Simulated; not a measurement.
# O2Cl2Ti2, r2SCAN: a self-consistent calculation at fixed positions

Program: an electronic-structure code (development build), plane waves with its own PAW datasets. The cell matches entry 1534961 of the Crystallography Open Database, at 0.979 times its volume per atom.

## Input

Lengths are in Å, energies in eV and positions fractional. Keys for the starting density, mixing and convergence are left out.

```yaml
crystal:
  lattice:
    - [3.75912095, 0.0, 0.0]
    - [0.0, 3.33713828, 0.0]
    - [0.0, 0.0, 7.9878838]
  atoms:
    - { symbol: O, position: [0.75, 0.75, 0.9446], spin: 0.6 }
    - { symbol: O, position: [0.25, 0.25, 0.0554], spin: 0.6 }
    - { symbol: Cl, position: [0.25, 0.25, 0.66804], spin: 0.6 }
    - { symbol: Cl, position: [0.75, 0.75, 0.33196], spin: 0.6 }
    - { symbol: Ti, position: [0.25, 0.75, 0.88068], spin: -2.0 }
    - { symbol: Ti, position: [0.75, 0.25, 0.11932], spin: -2.0 }
kpoints:
  mp_grid: { grid: [5, 5, 3], shift: [0.0, 0.0, 0.0] }
magnetization:
  spin_polarized: true
scf:
  occupations: { method: gaussian, width: 0.0268 }
hamiltonian:
  pseudopotentials: { kind: paw }
  xc: r2scan
basis:
  ecutwfc: 500
```

## Result

- Free energy: -8323.4184 eV per cell, -1387.2364 eV per atom (its zero depends on the PAW datasets)
- Valence electrons: 50
- Spin: collinear
- Total spin moment of the cell: about -2.0 μB

Electrons near each atom are the smooth valence density's integral over a sphere (radii in Å: O 0.95, Cl 1.28, Ti 1.40). The spheres may overlap, only waves up to 11 Å⁻¹ are summed, and the values aren't ionic charges. The spin moments are the program's own, from other spheres that don't overlap.

| Atom | Electrons | Spin moment, μB |
|---|---|---|
| O 1 | 5.82 | 0.01 |
| O 2 | 5.82 | 0.01 |
| Cl 3 | 6.30 | -0.01 |
| Cl 4 | 6.30 | -0.01 |
| Ti 5 | 11.38 | -0.68 |
| Ti 6 | 11.38 | -0.68 |

Long-wave Fourier components of the smooth valence density, as its integral over the cell times exp(-iG·r), in electrons:

| h k l | d, Å | Re | Im |
|---|---|---|---|
| 0 0 1 | 7.988 | 20.5 | 0.00 |
| 0 0 2 | 3.994 | 4.21 | 0.00 |
| 1 0 1 | 3.401 | 14.6 | 0.00 |
| 1 0 -1 | 3.401 | -14.6 | 0.00 |
| 0 1 1 | 3.079 | -6.72 | 0.00 |
| 0 1 -1 | 3.079 | 6.72 | 0.00 |
| 1 0 2 | 2.737 | 2.88 | 0.00 |
| 1 0 -2 | 2.737 | -2.88 | 0.00 |
| 0 0 3 | 2.663 | 1.80 | 0.00 |
| 0 1 2 | 2.561 | -22.3 | 0.00 |
| 0 1 -2 | 2.561 | 22.3 | 0.00 |
| 1 1 0 | 2.496 | -0.55 | 0.00 |
| 1 -1 0 | 2.496 | 0.55 | 0.00 |
| 1 1 1 | 2.382 | 3.81 | 0.00 |

This state isn't known to be the ground state.
